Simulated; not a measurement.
# ThIn3, a composed functional: a self-consistent calculation at fixed positions

Program: an electronic-structure code (development build), plane waves with its own PAW datasets. The cell matches entry 1539567 of the Crystallography Open Database, at 0.973 times its volume per atom.

## Input

Lengths are in Å, energies in eV and positions fractional. Keys for the starting density, mixing and convergence are left out.

```yaml
crystal:
  lattice:
    - [4.914328, 0.0, 0.0]
    - [0.0, 4.914328, 0.0]
    - [0.0, 0.0, 4.914328]
  atoms:
    - { symbol: Th, position: [0.0, 0.0, 0.0] }
    - { symbol: In, position: [0.0, 0.5, 0.5] }
    - { symbol: In, position: [0.5, 0.0, 0.5] }
    - { symbol: In, position: [0.5, 0.5, 0.0] }
kpoints:
  mp_grid: { grid: [2, 2, 2], shift: [0, 0, 0] }
magnetization:
  spin_polarized: false
scf:
  occupations: { method: cold, width: 0.1096 }
hamiltonian:
  pseudopotentials: { kind: paw }
  xc:
    exchange: pbe
    correlation: pbe
    exx: { coeff: 0.125, omega: 0.199 }
basis:
  ecutwfc: 420
```

## Result

The hybrid ran on the mesh above. Its free energy and density were then corrected to a 4×4×4 mesh, by adding the change that a PBE run showed between the two meshes.

- Free energy: -30035.3718 eV per cell, -7508.8429 eV per atom (its zero depends on the PAW datasets)
- Valence electrons: 51
- k-points at the start of the run: 4
- Spin: not polarised

Electrons near each atom are the smooth valence density's integral over a sphere (radii in Å: Th 1.40, In 1.40). The spheres may overlap, only waves up to 11 Å⁻¹ are summed, and the values aren't ionic charges.

| Atom | Electrons |
|---|---|
| Th 1 | 8.40 |
| In 2 | 11.39 |
| In 3 | 11.39 |
| In 4 | 11.39 |

Long-wave Fourier components of the smooth valence density, as its integral over the cell times exp(-iG·r), in electrons:

| h k l | d, Å | Re | Im |
|---|---|---|---|
| 0 0 1 | 4.914 | -2.82 | 0.00 |
| 0 1 0 | 4.914 | -2.82 | 0.00 |
| 1 0 0 | 4.914 | -2.82 | 0.00 |
| 0 1 1 | 3.475 | -3.75 | 0.00 |
| 0 1 -1 | 3.475 | -3.75 | 0.00 |
| 1 0 1 | 3.475 | -3.75 | 0.00 |
| 1 0 -1 | 3.475 | -3.75 | 0.00 |
| 1 1 0 | 3.475 | -3.75 | 0.00 |
| 1 -1 0 | 3.475 | -3.75 | 0.00 |
| 1 1 1 | 2.837 | 24.7 | 0.00 |
| 1 1 -1 | 2.837 | 24.7 | 0.00 |
| 1 -1 1 | 2.837 | 24.7 | 0.00 |
| 1 -1 -1 | 2.837 | 24.7 | 0.00 |
| 0 0 2 | 2.457 | 20.7 | 0.00 |

This state isn't known to be the ground state.
